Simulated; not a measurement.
# O4Na4Cu4, a composed functional: a self-consistent calculation at fixed positions

Program: an electronic-structure code (development build), plane waves with its own PAW datasets. The cell is strained, with displaced atoms. It was generated, and needn't be a real material.

## Input

Lengths are in Å, energies in eV and positions fractional. Keys for the starting density, mixing and convergence are left out.

```yaml
crystal:
  lattice:
    - [-0.073419, -0.044248, 4.557383]
    - [4.31832, -4.540704, 2.250988]
    - [4.399946, 4.54891, -2.390438]
  atoms:
    - { symbol: O, position: [0.711559, 0.184698, 0.17781] }
    - { symbol: O, position: [0.089066, 0.178293, 0.827249] }
    - { symbol: O, position: [0.795723, 0.809252, 0.822196] }
    - { symbol: O, position: [0.454753, 0.77757, 0.169308] }
    - { symbol: Na, position: [0.282413, 0.185746, 0.173005] }
    - { symbol: Na, position: [0.585948, 0.195768, 0.782123] }
    - { symbol: Na, position: [0.237958, 0.848285, 0.857226] }
    - { symbol: Na, position: [0.897777, 0.842706, 0.172667] }
    - { symbol: Cu, position: [0.878814, 0.218082, 0.49589] }
    - { symbol: Cu, position: [0.950012, 0.477953, 0.790549] }
    - { symbol: Cu, position: [0.592174, 0.791093, 0.498634] }
    - { symbol: Cu, position: [0.571848, 0.504054, 0.191132] }
kpoints:
  mp_grid: { grid: [5, 3, 3], shift: [0.5, 0.5, 0.5] }
magnetization:
  spin_polarized: false
scf:
  occupations: { method: cold, width: 0.0919 }
  lower_state_search: "off"
hamiltonian:
  pseudopotentials: { kind: paw }
  xc: { exchange: r2scan, correlation: pbe }
basis:
  ecutwfc: 500
```

## Result

- Free energy: -34750.6218 eV per cell, -2895.8852 eV per atom (its zero depends on the PAW datasets)
- Energy extrapolated to zero smearing: -34750.6218 eV per cell
- Valence electrons: 136
- k-points at the start of the run: 23
- Spin: not polarised

Electrons near each atom are the smooth valence density's integral over a sphere (radii in Å: O 0.95, Na 1.40, Cu 1.40). The spheres may overlap, only waves up to 11 Å⁻¹ are summed, and the values aren't ionic charges.

| Atom | Electrons |
|---|---|
| O 1 | 5.67 |
| O 2 | 5.68 |
| O 3 | 5.63 |
| O 4 | 5.74 |
| Na 5 | 8.75 |
| Na 6 | 8.46 |
| Na 7 | 8.85 |
| Na 8 | 8.62 |
| Cu 9 | 18.48 |
| Cu 10 | 18.62 |
| Cu 11 | 18.38 |
| Cu 12 | 19.11 |

Long-wave Fourier components of the smooth valence density, as the integral over the cell of the density times exp(-iG·r), in electrons:

| h k l | d, Å | Re | Im |
|---|---|---|---|
| 0 0 1 | 6.280 | 0.48 | 0.05 |
| 0 1 0 | 6.271 | -4.01 | -3.36 |
| 0 1 -1 | 4.522 | -11.5 | 2.14 |
| 0 1 1 | 4.357 | -3.69 | 2.42 |
| 1 1 -1 | 4.099 | 0.20 | 38.6 |
| 1 0 -1 | 4.091 | -1.59 | -48.6 |
| 1 0 0 | 4.038 | -2.68 | 31.7 |
| 1 1 0 | 3.985 | 1.23 | -29.2 |
| 0 0 2 | 3.140 | -20.5 | -3.76 |
| 0 2 0 | 3.136 | -26.2 | 6.00 |
| 1 1 -2 | 3.061 | 0.17 | -5.04 |
| 1 0 -2 | 3.031 | -6.67 | -13.8 |
| 1 2 -1 | 3.014 | -5.74 | 5.41 |
| 1 -1 0 | 3.007 | -0.90 | 10.6 |

This state isn't known to be the ground state.
